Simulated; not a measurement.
# Te2Cu3O6Br2, r2SCAN: a self-consistent calculation at fixed positions

Program: an electronic-structure code (development build), plane waves with its own PAW datasets. The cell is strained, with displaced atoms. It was generated, and needn't be a real material.

## Input

Lengths are in Å, energies in eV and positions fractional. Keys for the starting density, mixing and convergence are left out.

```yaml
crystal:
  lattice:
    - [-8.026513, 0.101656, -0.00595]
    - [-1.320953, -3.074177, 4.349251]
    - [-1.398784, 3.309347, 4.490902]
  atoms:
    - { symbol: Te, position: [0.784128, 0.638317, 0.682863] }
    - { symbol: Te, position: [0.227697, 0.35092, 0.328531] }
    - { symbol: Cu, position: [0.654355, 0.085534, 0.054812] }
    - { symbol: Cu, position: [0.360517, 0.926566, 0.905096] }
    - { symbol: O, position: [0.643823, 0.393823, 0.805945] }
    - { symbol: O, position: [0.340943, 0.22376, 0.630906] }
    - { symbol: O, position: [0.380701, 0.631024, 0.192112] }
    - { symbol: O, position: [0.621616, 0.776765, 0.36816] }
    - { symbol: Cu, position: [0.503561, 0.49401, 0.537685] }
    - { symbol: O, position: [0.368027, 0.144973, 0.150523] }
    - { symbol: O, position: [0.624221, 0.86252, 0.859658] }
    - { symbol: Br, position: [0.877844, 0.227454, 0.230319] }
    - { symbol: Br, position: [0.11902, 0.785973, 0.792427] }
kpoints:
  mp_grid: { grid: [3, 4, 4], shift: [0.5, 0.5, 0.0] }
magnetization:
  spin_polarized: false
scf:
  occupations: { method: fermi_dirac }
  lower_state_search: "off"
hamiltonian:
  pseudopotentials: { kind: paw }
  xc: r2scan
basis:
  ecutwfc: 500
```

## Result

- Free energy: -42873.1700 eV per cell, -3297.9362 eV per atom (its zero depends on the PAW datasets)
- Energy extrapolated to zero smearing: -42873.1003 eV per cell
- Valence electrons: 139
- k-points at the start of the run: 24
- Spin: not polarised

Electrons near each atom are the smooth valence density's integral over a sphere (radii in Å: Te 1.40, Cu 1.40, O 0.95, Br 1.40). The spheres may overlap, only waves up to 11 Å⁻¹ are summed, and the values aren't ionic charges.

| Atom | Electrons |
|---|---|
| Te 1 | 14.47 |
| Te 2 | 14.52 |
| Cu 3 | 18.93 |
| Cu 4 | 19.03 |
| O 5 | 5.90 |
| O 6 | 5.74 |
| O 7 | 5.66 |
| O 8 | 5.58 |
| Cu 9 | 18.74 |
| O 10 | 5.77 |
| O 11 | 5.72 |
| Br 12 | 6.04 |
| Br 13 | 6.07 |

Long-wave Fourier components of the smooth valence density, as its integral over the cell times exp(-iG·r), in electrons:

| h k l | d, Å | Re | Im |
|---|---|---|---|
| 1 0 0 | 7.673 | -48.9 | 0.82 |
| 0 0 1 | 5.285 | 7.49 | 7.76 |
| 0 1 0 | 5.064 | -0.13 | -1.89 |
| 1 0 1 | 4.782 | -15.0 | -1.43 |
| 1 1 0 | 4.575 | -11.1 | -2.24 |
| 1 1 1 | 4.430 | 10.6 | 3.49 |
| 0 1 1 | 4.418 | 23.8 | -0.76 |
| 1 0 -1 | 4.021 | 5.53 | 7.47 |
| 1 -1 0 | 3.947 | 4.88 | -1.10 |
| 2 0 0 | 3.837 | -15.8 | 1.24 |
| 2 1 1 | 3.437 | -5.12 | -4.88 |
| 1 -1 -1 | 3.420 | -81.1 | 0.86 |
| 2 0 1 | 3.418 | -15.7 | 0.48 |
| 2 1 0 | 3.324 | -13.1 | 6.08 |

This state isn't known to be the ground state.
